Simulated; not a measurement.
# N4Gd2, PBE +U: a self-consistent calculation at fixed positions

Program: an electronic-structure code (development build), plane waves with its own PAW datasets. The cell is a known structure type with other elements put in, at an estimated volume. It was generated, and needn't be a real material.

## Input

Lengths are in Å, energies in eV and positions fractional. Keys for the starting density, mixing and convergence are left out.

```yaml
crystal:
  lattice:
    - [0.0, 2.78346797, 2.78346797]
    - [2.78346797, 0.0, 2.78346797]
    - [5.56693595, 5.56693595, 0.0]
  atoms:
    - { symbol: "N", position: [0.25, 0.25, 0.125], spin: 0.0 }
    - { symbol: "N", position: [0.25, 0.25, 0.625], spin: 0.0 }
    - { symbol: "N", position: [0.75, 0.75, 0.375], spin: 0.0 }
    - { symbol: "N", position: [0.75, 0.75, 0.875], spin: 0.0 }
    - { symbol: Gd, position: [0.0, 0.0, 0.0], spin: 7.0 }
    - { symbol: Gd, position: [0.0, 0.0, 0.5], spin: 7.0 }
kpoints:
  mp_grid: { grid: [6, 6, 3], shift: [0.0, 0.0, 0.5] }
magnetization:
  spin_polarized: true
scf:
  occupations: { method: gaussian, width: 0.0364 }
hamiltonian:
  pseudopotentials: { kind: paw }
  xc: pbe
  hubbard:
    projectors: all-electron-ortho-atomic
    sites: [{ species: Gd, l: f, u_eff: 2.27 }]
basis:
  ecutwfc: 420
```

## Result

- Free energy: -20198.4471 eV per cell, -3366.4078 eV per atom (its zero depends on the PAW datasets)
- Energy extrapolated to zero smearing: -20198.4461 eV per cell
- Valence electrons: 56
- k-points at the start of the run: 56 (the crystal's symmetry wasn't imposed)
- Spin: collinear
- Total spin moment of the cell: about 8.0 μB

Electrons near each atom are the smooth valence density's integral over a sphere (radii in Å: N 1.02, Gd 1.40). The spheres may overlap, only waves up to 11 Å⁻¹ are summed, and the values aren't ionic charges. The spin moments are the program's own, from other spheres that don't overlap.

| Atom | Electrons | Spin moment, μB |
|---|---|---|
| N 1 | 4.58 | -1.28 |
| N 2 | 4.58 | -1.28 |
| N 3 | 4.58 | -1.28 |
| N 4 | 4.58 | -1.28 |
| Gd 5 | 15.88 | 6.70 |
| Gd 6 | 15.88 | 6.70 |

Long-wave Fourier components of the smooth valence density, as its integral over the cell times exp(-iG·r), in electrons:

| h k l | d, Å | Re | Im |
|---|---|---|---|
| 0 0 2 | 3.214 | 22.1 | 0.00 |
| 1 1 2 | 3.214 | 22.1 | 0.00 |
| 0 1 0 | 3.214 | 22.1 | 0.00 |
| 1 0 0 | 3.214 | 22.1 | 0.00 |
| 0 1 2 | 2.784 | 6.81 | 0.00 |
| 1 0 2 | 2.784 | 6.81 | 0.00 |
| 1 1 0 | 2.784 | 6.81 | 0.00 |
| 1 1 4 | 1.968 | 20.5 | 0.00 |
| 0 1 -2 | 1.968 | 20.5 | 0.00 |
| 1 0 -2 | 1.968 | 20.5 | 0.00 |
| 1 2 2 | 1.968 | 20.5 | 0.00 |
| 2 1 2 | 1.968 | 20.5 | 0.00 |
| 1 -1 0 | 1.968 | 20.5 | 0.00 |
| 0 1 4 | 1.679 | 9.37 | 0.00 |

This state isn't known to be the ground state.
